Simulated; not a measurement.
# Pa2As4, PBE: a self-consistent calculation at fixed positions

Program: an electronic-structure code (development build), plane waves with its own PAW datasets. The cell is a crystal's, with a point defect. It was generated, and needn't be a real material.

## Input

Lengths are in Å, energies in eV and positions fractional. Keys for the starting density, mixing and convergence are left out.

```yaml
crystal:
  lattice:
    - [3.944805, -0.051312, -0.010009]
    - [-0.051312, 3.915397, 0.000204]
    - [-0.020501, 0.000418, 8.394657]
  atoms:
    - { symbol: Pa, position: [0.95173, 0.483258, 0.321234] }
    - { symbol: As, position: [0.478409, 0.952282, 0.675131] }
    - { symbol: As, position: [0.956399, 0.945984, 0.995908] }
    - { symbol: As, position: [0.498593, 0.541301, 0.97585] }
    - { symbol: Pa, position: [0.983749, 0.506692, 0.736926] }
    - { symbol: As, position: [0.509244, 0.007856, 0.28039] }
kpoints:
  mp_grid: { grid: [5, 5, 2], shift: [0.5, 0.5, 0.5] }
magnetization:
  spin_polarized: false
scf:
  occupations: { method: fermi_dirac }
  lower_state_search: "off"
hamiltonian:
  pseudopotentials: { kind: paw }
  xc: pbe
basis:
  ecutwfc: 420
```

## Result

- Free energy: -46721.3926 eV per cell, -7786.8988 eV per atom (its zero depends on the PAW datasets)
- Energy extrapolated to zero smearing: -46721.2704 eV per cell
- Valence electrons: 86
- k-points at the start of the run: 25
- Spin: not polarised

Electrons near each atom are the smooth valence density's integral over a sphere (radii in Å: Pa 1.40, As 1.40). The spheres may overlap, only waves up to 11 Å⁻¹ are summed, and the values aren't ionic charges.

| Atom | Electrons |
|---|---|
| Pa 1 | 9.79 |
| As 2 | 14.30 |
| As 3 | 14.21 |
| As 4 | 14.26 |
| Pa 5 | 9.95 |
| As 6 | 14.44 |

Long-wave Fourier components of the smooth valence density, as its integral over the cell times exp(-iG·r), in electrons:

| h k l | d, Å | Re | Im |
|---|---|---|---|
| 0 0 1 | 8.395 | 13.2 | 2.32 |
| 0 0 2 | 4.197 | -7.07 | 3.64 |
| 1 0 0 | 3.944 | -10.2 | 4.98 |
| 0 1 0 | 3.914 | 8.82 | 9.33 |
| 1 0 -1 | 3.576 | 0.87 | 2.03 |
| 1 0 1 | 3.563 | 6.89 | 3.19 |
| 0 1 1 | 3.548 | -8.97 | 1.87 |
| 0 1 -1 | 3.548 | 0.86 | 8.83 |
| 1 0 -2 | 2.881 | 10.5 | -2.81 |
| 1 0 2 | 2.867 | 5.68 | 5.79 |
| 0 1 2 | 2.863 | -5.46 | -4.45 |
| 0 1 -2 | 2.863 | -9.50 | 13.3 |
| 1 -1 0 | 2.815 | -8.32 | 2.09 |
| 0 0 3 | 2.798 | 38.0 | 8.55 |

This state isn't known to be the ground state.
